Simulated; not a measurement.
# O2Cu2H2, a composed functional: a self-consistent calculation at fixed positions

Program: an electronic-structure code (development build), plane waves with its own PAW datasets. The cell is a known structure type with other elements put in, at an estimated volume. It was generated, and needn't be a real material.

## Input

Lengths are in Å, energies in eV and positions fractional. Keys for the starting density, mixing and convergence are left out.

```yaml
crystal:
  lattice:
    - [3.088023, 0.0, 0.0]
    - [0.0, 3.082628, 0.0]
    - [1.236963, 0.0, 5.133088]
  atoms:
    - { symbol: O, position: [0.937, 0.25, 0.227] }
    - { symbol: O, position: [0.063, 0.75, 0.773] }
    - { symbol: Cu, position: [0.491, 0.25, 0.829] }
    - { symbol: Cu, position: [0.509, 0.75, 0.171] }
    - { symbol: H, position: [0.668, 0.25, 0.386] }
    - { symbol: H, position: [0.332, 0.75, 0.614] }
kpoints:
  mp_grid: { grid: [4, 4, 2], shift: [0, 0, 0] }
magnetization:
  spin_polarized: false
scf:
  occupations: { method: fermi_dirac }
hamiltonian:
  pseudopotentials: { kind: paw }
  xc: { preset: r2scan0, exx: 0.219 }
basis:
  ecutwfc: 500
```

## Result

The hybrid ran on the mesh above. Its free energy and density were then corrected to a 6×6×4 mesh, by adding the change that an r2SCAN run showed between the two meshes.

- Free energy: -14423.4913 eV per cell, -2403.9152 eV per atom (its zero depends on the PAW datasets)
- Valence electrons: 52
- k-points at the start of the run: 18
- Spin: not polarised

Electrons near each atom are the smooth valence density's integral over a sphere (radii in Å: O 0.95, Cu 1.40, H 0.66). The spheres may overlap, only waves up to 11 Å⁻¹ are summed, and the values aren't ionic charges.

| Atom | Electrons |
|---|---|
| O 1 | 5.80 |
| O 2 | 5.80 |
| Cu 3 | 18.63 |
| Cu 4 | 18.63 |
| H 5 | 0.92 |
| H 6 | 0.92 |

Long-wave Fourier components of the smooth valence density, as its integral over the cell times exp(-iG·r), in electrons:

| h k l | d, Å | Re | Im |
|---|---|---|---|
| 0 0 1 | 5.133 | 16.8 | 0.00 |
| 1 0 0 | 3.002 | -21.4 | 0.00 |
| 1 0 1 | 2.905 | -6.88 | 0.00 |
| 0 1 1 | 2.643 | 15.6 | 0.00 |
| 0 1 -1 | 2.643 | -15.6 | 0.00 |
| 0 0 2 | 2.567 | -22.4 | 0.00 |
| 1 0 -1 | 2.361 | -15.8 | 0.00 |
| 1 0 2 | 2.225 | 8.82 | 0.00 |
| 1 1 0 | 2.151 | 1.86 | 0.00 |
| 1 -1 0 | 2.151 | -1.86 | 0.00 |
| 1 1 1 | 2.114 | -27.6 | 0.00 |
| 1 -1 1 | 2.114 | 27.6 | 0.00 |
| 0 1 2 | 1.972 | 18.1 | 0.00 |
| 0 1 -2 | 1.972 | -18.1 | 0.00 |

This state isn't known to be the ground state.
